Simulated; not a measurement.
# C4O4, r2SCAN: a self-consistent calculation at fixed positions

Program: an electronic-structure code (development build), plane waves with its own PAW datasets. The cell is strained, with displaced atoms. It was generated, and needn't be a real material.

## Input

Lengths are in Å, energies in eV and positions fractional. Keys for the starting density, mixing and convergence are left out.

```yaml
crystal:
  lattice:
    - [5.51507963, 0.05957254, -0.00923567]
    - [0.05957254, 5.52757785, 0.05044337]
    - [-0.00923567, 0.05044337, 5.55713033]
  atoms:
    - { symbol: C, position: [0.96648302, 0.92930529, 0.96382599] }
    - { symbol: C, position: [0.52808723, 0.04994937, 0.46046495] }
    - { symbol: C, position: [0.44192834, 0.52339465, 0.08945963] }
    - { symbol: C, position: [0.03670053, 0.46613341, 0.5386723] }
    - { symbol: O, position: [0.06520671, 0.06059513, 0.07153177] }
    - { symbol: O, position: [0.42019163, 0.92963675, 0.57027089] }
    - { symbol: O, position: [0.56420325, 0.41828365, 0.92470314] }
    - { symbol: O, position: [0.96756, 0.58115154, 0.41835138] }
kpoints:
  mp_grid: { grid: [3, 3, 3], shift: [0.0, 0.5, 0.0] }
magnetization:
  spin_polarized: false
scf:
  occupations: { method: fermi_dirac }
  lower_state_search: "off"
hamiltonian:
  pseudopotentials: { kind: paw }
  xc: r2scan
basis:
  ecutwfc: 500
```

## Result

- Free energy: -3270.5364 eV per cell, -408.8170 eV per atom (its zero depends on the PAW datasets)
- Energy extrapolated to zero smearing: -3270.5364 eV per cell
- Valence electrons: 40
- k-points at the start of the run: 14
- Spin: not polarised

Electrons near each atom are the smooth valence density's integral over a sphere (radii in Å: C 1.06, O 0.95). The spheres may overlap, only waves up to 11 Å⁻¹ are summed, and the values aren't ionic charges.

| Atom | Electrons |
|---|---|
| C 1 | 4.90 |
| C 2 | 5.01 |
| C 3 | 3.97 |
| C 4 | 5.64 |
| O 5 | 6.07 |
| O 6 | 6.11 |
| O 7 | 5.74 |
| O 8 | 6.33 |

Long-wave Fourier components of the smooth valence density, as its integral over the cell times exp(-iG·r), in electrons:

| h k l | d, Å | Re | Im |
|---|---|---|---|
| 0 0 1 | 5.556 | -0.37 | -1.16 |
| 0 1 0 | 5.526 | 0.07 | 0.39 |
| 1 0 0 | 5.514 | 0.74 | -2.17 |
| 0 1 1 | 3.954 | 0.75 | -4.15 |
| 1 1 0 | 3.946 | 0.34 | -1.77 |
| 1 0 -1 | 3.921 | 0.84 | 6.05 |
| 1 0 1 | 3.907 | -0.35 | -3.68 |
| 0 1 -1 | 3.883 | -0.18 | -5.51 |
| 1 -1 0 | 3.862 | -0.94 | -5.97 |
| 1 1 1 | 3.233 | 21.8 | 1.00 |
| 1 1 -1 | 3.202 | 19.8 | -0.28 |
| 1 -1 -1 | 3.194 | 21.0 | 0.45 |
| 1 -1 1 | 3.149 | 22.0 | -2.11 |
| 0 0 2 | 2.778 | 15.6 | -0.33 |

This state isn't known to be the ground state.
